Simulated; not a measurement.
# MgLiGaAu, a composed functional: a self-consistent calculation at fixed positions

Program: an electronic-structure code (development build), plane waves with its own PAW datasets. The cell is a known structure type with other elements put in, at an estimated volume, with no exact symmetry. It was generated, and needn't be a real material.

## Input

Lengths are in Å, energies in eV and positions fractional. Keys for the starting density, mixing and convergence are left out.

```yaml
crystal:
  lattice:
    - [0.04093423, 3.09267391, 3.04912008]
    - [3.07460071, 0.05250175, 3.03755255]
    - [3.14955894, 3.15606561, -0.02245748]
  atoms:
    - { symbol: Mg, position: [0.543546, 0.46905, 0.520428] }
    - { symbol: Li, position: [0.810942, 0.800055, 0.691524] }
    - { symbol: Ga, position: [0.083527, 0.970151, 0.940301] }
    - { symbol: Au, position: [0.241639, 0.257463, 0.22993] }
kpoints:
  mp_grid: { grid: [5, 5, 5], shift: [0.5, 0.0, 0.0] }
magnetization:
  spin_polarized: false
scf:
  occupations: { method: fermi_dirac }
  lower_state_search: "off"
hamiltonian:
  pseudopotentials: { kind: paw }
  xc: { exchange: r2scan, correlation: pbe }
basis:
  ecutwfc: 500
```

## Result

- Free energy: -19084.1009 eV per cell, -4771.0252 eV per atom (its zero depends on the PAW datasets)
- Energy extrapolated to zero smearing: -19084.0894 eV per cell
- Valence electrons: 45
- k-points at the start of the run: 63
- Spin: not polarised

Electrons near each atom are the smooth valence density's integral over a sphere (radii in Å: Mg 1.40, Li 1.40, Ga 1.40, Au 1.40). The spheres may overlap, only waves up to 11 Å⁻¹ are summed, and the values aren't ionic charges.

| Atom | Electrons |
|---|---|
| Mg 1 | 9.27 |
| Li 2 | 3.04 |
| Ga 3 | 12.25 |
| Au 4 | 18.17 |

Long-wave Fourier components of the smooth valence density, as its integral over the cell times exp(-iG·r), in electrons:

| h k l | d, Å | Re | Im |
|---|---|---|---|
| 0 0 1 | 3.619 | 2.65 | -6.85 |
| 1 1 1 | 3.584 | -0.01 | 13.4 |
| 1 0 0 | 3.522 | 2.72 | -14.3 |
| 0 1 0 | 3.505 | 2.26 | -10.9 |
| 1 0 1 | 3.096 | 2.03 | -6.35 |
| 0 1 1 | 3.090 | 1.11 | 4.39 |
| 1 1 0 | 3.054 | 2.47 | -2.47 |
| 1 1 2 | 2.229 | 22.2 | 3.14 |
| 1 0 -1 | 2.184 | 19.6 | -8.27 |
| 0 1 -1 | 2.178 | 22.0 | -1.80 |
| 2 1 1 | 2.171 | 20.8 | -5.76 |
| 1 2 1 | 2.160 | 22.2 | 1.30 |
| 1 -1 0 | 2.147 | 20.1 | -6.80 |
| 1 0 2 | 1.887 | 0.24 | 8.93 |

This state isn't known to be the ground state.
